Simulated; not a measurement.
# SNCOH5, r2SCAN: a self-consistent calculation at fixed positions

Program: an electronic-structure code (development build), plane waves with its own PAW datasets. The system is an isolated atom, molecule or cluster in a periodic box.

## Input

Lengths are in Å, energies in eV and positions fractional. Keys for the starting density, mixing and convergence are left out.

```yaml
crystal:
  lattice:
    - [11.800426, 0.0, 0.0]
    - [0.0, 11.008974, 0.0]
    - [0.0, 0.0, 11.394492]
  atoms:
    - { symbol: S, position: [0.521954247, 0.593960698, 0.384408698], spin: -1.0 }
    - { symbol: "N", position: [0.451754881, 0.469508489, 0.443528761], spin: 0.48 }
    - { symbol: C, position: [0.402434084, 0.508411556, 0.556438245], spin: 0.86 }
    - { symbol: O, position: [0.629376061, 0.598441767, 0.489077031], spin: 0.08 }
    - { symbol: H, position: [0.508790848, 0.401558233, 0.458361546] }
    - { symbol: H, position: [0.347520581, 0.583513137, 0.54419415] }
    - { symbol: H, position: [0.470265095, 0.53274226, 0.615591302] }
    - { symbol: H, position: [0.35577434, 0.436686196, 0.594675052] }
    - { symbol: H, position: [0.652479419, 0.512692493, 0.50091336] }
kpoints:
  mp_grid: { grid: [1, 1, 1], shift: [0.0, 0.0, 0.0] }
magnetization:
  spin_polarized: true
scf:
  occupations: { method: fermi_dirac }
  lower_state_search: "off"
hamiltonian:
  pseudopotentials: { kind: paw }
  xc: r2scan
basis:
  ecutwfc: 500
total_charge: 1
```

## Result

- Free energy: -2182.5947 eV per cell, -242.5105 eV per atom (its zero depends on the PAW datasets)
- Valence electrons: 25
- Spin: collinear
- Total spin moment of the cell: about -1.0 μB

Electrons near each atom are the smooth valence density's integral over a sphere (radii in Å: S 1.32, N 1.02, C 1.06, O 0.95, H 0.66). The spheres may overlap, only waves up to 11 Å⁻¹ are summed, and the values aren't ionic charges. The spin moments are the program's own, from other spheres that don't overlap.

| Atom | Electrons | Spin moment, μB |
|---|---|---|
| S 1 | 5.52 | -0.26 |
| N 2 | 5.33 | -0.01 |
| C 3 | 4.76 | -0.01 |
| O 4 | 5.76 | -0.08 |
| H 5 | 0.95 | 0.00 |
| H 6 | 0.91 | 0.00 |
| H 7 | 0.90 | 0.00 |
| H 8 | 0.91 | 0.00 |
| H 9 | 0.97 | 0.00 |

Long-wave Fourier components of the smooth valence density, as its integral over the cell times exp(-iG·r), in electrons:

| h k l | d, Å | Re | Im |
|---|---|---|---|
| 1 0 0 | 11.800 | -20.3 | 0.37 |
| 0 0 1 | 11.395 | -21.8 | -3.10 |
| 0 1 0 | 11.009 | -21.7 | 5.51 |
| 1 0 1 | 8.197 | 19.2 | 2.59 |
| 1 0 -1 | 8.197 | 15.9 | -3.81 |
| 1 1 0 | 8.050 | 14.7 | -3.76 |
| 1 -1 0 | 8.050 | 20.6 | 4.48 |
| 0 1 1 | 7.917 | 20.4 | -2.36 |
| 0 1 -1 | 7.917 | 17.6 | -7.00 |
| 1 1 1 | 6.575 | -15.2 | 1.32 |
| 1 1 -1 | 6.575 | -9.86 | 5.21 |
| 1 -1 1 | 6.575 | -18.2 | -6.43 |
| 1 -1 -1 | 6.575 | -17.9 | -0.48 |
| 2 0 0 | 5.900 | 9.70 | 0.33 |

This state isn't known to be the ground state.
